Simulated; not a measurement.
# Cu2I2, LDA with spin-orbit coupling: a self-consistent calculation at fixed positions

Program: an electronic-structure code (development build), plane waves with its own PAW datasets. The cell is strained, with displaced atoms. It was generated, and needn't be a real material.

## Input

Lengths are in Å, energies in eV and positions fractional. Keys for the starting density, mixing and convergence are left out.

```yaml
crystal:
  lattice:
    - [-6.075764, 2.861681, 2.869914]
    - [3.07577, 0.022414, 2.923276]
    - [3.054005, 2.849748, 0.04418]
  atoms:
    - { symbol: Cu, position: [0.014268, 0.9836, 0.014485] }
    - { symbol: Cu, position: [0.510036, 0.550542, 0.495022] }
    - { symbol: I, position: [0.123155, 0.322947, 0.401665] }
    - { symbol: I, position: [0.629149, 0.871132, 0.874008] }
kpoints:
  mp_grid: { grid: [3, 5, 5], shift: [0.0, 0.0, 0.0] }
magnetization:
  noncollinear: true
  spin_orbit: true
scf:
  occupations: { method: fermi_dirac }
hamiltonian:
  pseudopotentials: { kind: paw_fr }
  xc: lda
basis:
  ecutwfc: 420
```

## Result

- Free energy: -27829.9721 eV per cell, -6957.4930 eV per atom (its zero depends on the PAW datasets)
- Energy extrapolated to zero smearing: -27829.9720 eV per cell
- Valence electrons: 72
- k-points at the start of the run: 38
- Spin: spinor wavefunctions, with every site's spin moment under 0.01 μB

Electrons near each atom are the smooth valence density's integral over a sphere (radii in Å: Cu 1.40, I 1.40). The spheres may overlap, only waves up to 11 Å⁻¹ are summed, and the values aren't ionic charges.

| Atom | Electrons |
|---|---|
| Cu 1 | 18.70 |
| Cu 2 | 18.67 |
| I 3 | 15.26 |
| I 4 | 15.25 |

Long-wave Fourier components of the smooth valence density, as its integral over the cell times exp(-iG·r), in electrons:

| h k l | d, Å | Re | Im |
|---|---|---|---|
| 1 0 0 | 6.756 | 0.36 | -0.07 |
| 1 -1 -1 | 3.661 | -0.35 | -4.27 |
| 0 1 0 | 3.506 | 3.51 | 4.48 |
| 0 0 1 | 3.443 | -1.32 | -0.39 |
| 0 1 1 | 3.418 | 28.0 | 18.0 |
| 1 -1 0 | 3.381 | 33.9 | 22.5 |
| 2 0 0 | 3.378 | 30.0 | -26.8 |
| 1 0 -1 | 3.350 | 28.9 | 20.4 |
| 2 -1 -1 | 3.051 | 8.54 | 1.79 |
| 1 1 0 | 2.898 | 8.62 | -8.42 |
| 1 0 1 | 2.847 | 9.06 | -1.32 |
| 2 -1 0 | 2.698 | 0.87 | -8.22 |
| 2 0 -1 | 2.695 | -1.59 | 2.45 |
| 1 1 1 | 2.668 | -0.35 | 4.64 |

This state isn't known to be the ground state.
